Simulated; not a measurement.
# Co2Cd2Cu2O8, r2SCAN: a self-consistent calculation at fixed positions

Program: an electronic-structure code (development build), plane waves with its own PAW datasets. The cell is a known structure type with other elements put in, at an estimated volume. It was generated, and needn't be a real material.

## Input

Lengths are in Å, energies in eV and positions fractional. Keys for the starting density, mixing and convergence are left out.

```yaml
crystal:
  lattice:
    - [2.93495924, 4.49317065, 0.0]
    - [2.93495924, -4.49317065, 0.0]
    - [0.0, 0.0, -6.57742626]
  atoms:
    - { symbol: Co, position: [0.3608, 0.6392, 0.25] }
    - { symbol: Co, position: [0.6392, 0.3608, 0.75] }
    - { symbol: Cd, position: [0.0, 0.0, 0.5] }
    - { symbol: Cd, position: [0.0, 0.0, 0.0] }
    - { symbol: Cu, position: [0.6874, 0.3126, 0.25] }
    - { symbol: Cu, position: [0.3126, 0.6874, 0.75] }
    - { symbol: O, position: [0.7133, 0.7639, 0.25] }
    - { symbol: O, position: [0.2867, 0.2361, 0.75] }
    - { symbol: O, position: [0.7639, 0.7133, 0.75] }
    - { symbol: O, position: [0.2361, 0.2867, 0.25] }
    - { symbol: O, position: [0.2533, 0.7467, 0.4577] }
    - { symbol: O, position: [0.7467, 0.2533, 0.9577] }
    - { symbol: O, position: [0.7467, 0.2533, 0.5423] }
    - { symbol: O, position: [0.2533, 0.7467, 0.0423] }
kpoints:
  mp_grid: { grid: [4, 4, 3], shift: [0.0, 0.0, 0.0] }
magnetization:
  spin_polarized: false
scf:
  occupations: { method: fermi_dirac, width: 0.031 }
  lower_state_search: "off"
hamiltonian:
  pseudopotentials: { kind: paw }
  xc: r2scan
basis:
  ecutwfc: 500
```

## Result

- Free energy: -44600.0378 eV per cell, -3185.7170 eV per atom (its zero depends on the PAW datasets)
- Energy extrapolated to zero smearing: -44600.0338 eV per cell
- Valence electrons: 160
- k-points at the start of the run: 14
- Spin: not polarised

Electrons near each atom are the smooth valence density's integral over a sphere (radii in Å: Co 1.39, Cd 1.40, Cu 1.40, O 0.95). The spheres may overlap, only waves up to 11 Å⁻¹ are summed, and the values aren't ionic charges.

| Atom | Electrons |
|---|---|
| Co 1 | 18.99 |
| Co 2 | 18.99 |
| Cd 3 | 18.74 |
| Cd 4 | 18.74 |
| Cu 5 | 18.35 |
| Cu 6 | 18.35 |
| O 7 | 5.67 |
| O 8 | 5.67 |
| O 9 | 5.67 |
| O 10 | 5.67 |
| O 11 | 5.71 |
| O 12 | 5.71 |
| O 13 | 5.71 |
| O 14 | 5.71 |

Long-wave Fourier components of the smooth valence density, as its integral over the cell times exp(-iG·r), in electrons:

| h k l | d, Å | Re | Im |
|---|---|---|---|
| 0 1 0 | 4.914 | -0.15 | 0.00 |
| 1 0 0 | 4.914 | -0.15 | 0.00 |
| 1 -1 0 | 4.493 | 3.09 | 0.00 |
| 0 1 1 | 3.937 | -2.81 | 0.00 |
| 0 1 -1 | 3.937 | 2.81 | 0.00 |
| 1 0 1 | 3.937 | 2.81 | 0.00 |
| 1 0 -1 | 3.937 | -2.81 | 0.00 |
| 1 -1 1 | 3.710 | 10.8 | 0.00 |
| 1 -1 -1 | 3.710 | -10.8 | 0.00 |
| 0 0 2 | 3.289 | -29.9 | 0.00 |
| 1 1 0 | 2.935 | 79.5 | 0.00 |
| 0 1 2 | 2.733 | 51.9 | 0.00 |
| 0 1 -2 | 2.733 | 51.9 | 0.00 |
| 1 0 2 | 2.733 | 51.9 | 0.00 |

This state isn't known to be the ground state.
